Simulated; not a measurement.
# Rh2LuSi2, a composed functional: a self-consistent calculation at fixed positions

Program: an electronic-structure code (development build), plane waves with its own PAW datasets. The cell is strained, with displaced atoms. It was generated, and needn't be a real material.

## Input

Lengths are in Å, energies in eV and positions fractional. Keys for the starting density, mixing and convergence are left out.

```yaml
crystal:
  lattice:
    - [-0.020929, 3.991987, -0.024383]
    - [4.027442, -0.020929, -0.047357]
    - [2.061683, 2.015612, -4.976284]
  atoms:
    - { symbol: Rh, position: [0.763304, 0.290979, 0.482352], spin: 1.0 }
    - { symbol: Rh, position: [0.251401, 0.773524, 0.516818], spin: 1.0 }
    - { symbol: Lu, position: [0.002881, 0.988227, 0.005749] }
    - { symbol: Si, position: [0.397063, 0.322698, 0.273233] }
    - { symbol: Si, position: [0.62602, 0.642955, 0.695811] }
kpoints:
  mp_grid: { grid: [3, 3, 2], shift: [0, 0, 0] }
magnetization:
  spin_polarized: true
scf:
  occupations: { method: fermi_dirac }
hamiltonian:
  pseudopotentials: { kind: paw }
  xc:
    exchange: pbe
    correlation: pbe
    exx: { coeff: 0.116, omega: 0.313 }
basis:
  ecutwfc: 420
```

## Result

The hybrid ran on the mesh above. Its free energy and density were then corrected to a 5×5×4 mesh, by adding the change that a PBE run showed between the two meshes.

- Free energy: -28815.4791 eV per cell, -5763.0958 eV per atom (its zero depends on the PAW datasets)
- Valence electrons: 67
- k-points at the start of the run: 10
- Spin: collinear, with every site's spin moment under 0.01 μB

Electrons near each atom are the smooth valence density's integral over a sphere (radii in Å: Rh 1.40, Lu 1.40, Si 1.40). The spheres may overlap, only waves up to 11 Å⁻¹ are summed, and the values aren't ionic charges.

| Atom | Electrons |
|---|---|
| Rh 1 | 16.93 |
| Rh 2 | 17.04 |
| Lu 3 | 22.78 |
| Si 4 | 4.38 |
| Si 5 | 4.57 |

Long-wave Fourier components of the smooth valence density, as its integral over the cell times exp(-iG·r), in electrons:

| h k l | d, Å | Re | Im |
|---|---|---|---|
| 0 0 1 | 4.939 | -8.21 | -0.96 |
| 0 1 1 | 3.760 | 15.4 | 0.48 |
| 1 0 1 | 3.717 | 19.3 | -1.16 |
| 0 1 0 | 3.698 | 15.8 | 1.49 |
| 1 0 0 | 3.685 | 17.4 | -0.20 |
| 1 -1 0 | 2.850 | -2.07 | -5.14 |
| 1 1 1 | 2.820 | -1.53 | 5.63 |
| 0 1 2 | 2.579 | 19.6 | -0.20 |
| 1 0 2 | 2.556 | 13.3 | -1.12 |
| 1 0 -1 | 2.525 | 13.6 | 0.26 |
| 0 1 -1 | 2.520 | 19.1 | 1.11 |
| 1 -1 -1 | 2.477 | 32.6 | 1.90 |
| 1 1 2 | 2.476 | 31.8 | -4.65 |
| 0 0 2 | 2.470 | 31.3 | -1.19 |

This state isn't known to be the ground state.
